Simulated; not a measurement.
# Cd4S4C4N4, r2SCAN: a self-consistent calculation at fixed positions

Program: an electronic-structure code (development build), plane waves with its own PAW datasets. The cell is a known structure type with other elements put in, at an estimated volume. It was generated, and needn't be a real material.

## Input

Lengths are in Å, energies in eV and positions fractional. Keys for the starting density, mixing and convergence are left out.

```yaml
crystal:
  lattice:
    - [4.466924, 4.063519, 0.0]
    - [4.466924, -4.063519, 0.0]
    - [0.54542, 0.0, -8.321557]
  atoms:
    - { symbol: Cd, position: [0.45804, 0.75408, 0.90484] }
    - { symbol: Cd, position: [0.24592, 0.54196, 0.59516] }
    - { symbol: Cd, position: [0.54196, 0.24592, 0.09516] }
    - { symbol: Cd, position: [0.75408, 0.45804, 0.40484] }
    - { symbol: S, position: [0.70259, 0.76679, 0.193] }
    - { symbol: S, position: [0.23321, 0.29741, 0.307] }
    - { symbol: S, position: [0.29741, 0.23321, 0.807] }
    - { symbol: S, position: [0.76679, 0.70259, 0.693] }
    - { symbol: C, position: [0.9577, 0.7517, 0.1064] }
    - { symbol: C, position: [0.2483, 0.0423, 0.3936] }
    - { symbol: C, position: [0.0423, 0.2483, 0.8936] }
    - { symbol: C, position: [0.7517, 0.9577, 0.6064] }
    - { symbol: "N", position: [0.1411, 0.7397, 0.0439] }
    - { symbol: "N", position: [0.2603, 0.8589, 0.4561] }
    - { symbol: "N", position: [0.8589, 0.2603, 0.9561] }
    - { symbol: "N", position: [0.7397, 0.1411, 0.5439] }
kpoints:
  mp_grid: { grid: [3, 3, 2], shift: [0.5, 0.5, 0.5] }
magnetization:
  spin_polarized: false
scf:
  occupations: { method: cold, width: 0.0204 }
  lower_state_search: "off"
hamiltonian:
  pseudopotentials: { kind: paw }
  xc: r2scan
basis:
  ecutwfc: 500
```

## Result

- Free energy: -39235.5123 eV per cell, -2452.2195 eV per atom (its zero depends on the PAW datasets)
- Energy extrapolated to zero smearing: -39235.5123 eV per cell
- Valence electrons: 140
- k-points at the start of the run: 6
- Spin: not polarised

Electrons near each atom are the smooth valence density's integral over a sphere (radii in Å: Cd 1.40, S 1.32, C 1.06, N 1.02). The spheres may overlap, only waves up to 11 Å⁻¹ are summed, and the values aren't ionic charges.

| Atom | Electrons |
|---|---|
| Cd 1 | 18.72 |
| Cd 2 | 18.72 |
| Cd 3 | 18.72 |
| Cd 4 | 18.72 |
| S 5 | 5.64 |
| S 6 | 5.64 |
| S 7 | 5.64 |
| S 8 | 5.64 |
| C 9 | 4.70 |
| C 10 | 4.70 |
| C 11 | 4.70 |
| C 12 | 4.70 |
| N 13 | 5.27 |
| N 14 | 5.27 |
| N 15 | 5.27 |
| N 16 | 5.27 |

Long-wave Fourier components of the smooth valence density, as its integral over the cell times exp(-iG·r), in electrons:

| h k l | d, Å | Re | Im |
|---|---|---|---|
| 0 1 0 | 6.006 | -23.4 | 0.00 |
| 1 0 0 | 6.006 | -23.4 | 0.00 |
| 0 1 1 | 4.975 | 1.67 | 0.00 |
| 1 0 1 | 4.975 | -1.67 | 0.00 |
| 0 1 -1 | 4.771 | 34.8 | 0.00 |
| 1 0 -1 | 4.771 | -34.8 | 0.00 |
| 1 1 0 | 4.457 | 8.76 | 0.00 |
| 0 0 2 | 4.161 | 28.3 | 0.00 |
| 1 -1 0 | 4.064 | -14.2 | 0.00 |
| 1 -1 1 | 3.651 | -36.3 | 0.00 |
| 1 -1 -1 | 3.651 | 36.3 | 0.00 |
| 0 1 2 | 3.493 | -9.42 | 0.00 |
| 1 0 2 | 3.493 | -9.42 | 0.00 |
| 0 1 -2 | 3.352 | 0.81 | 0.00 |

This state isn't known to be the ground state.
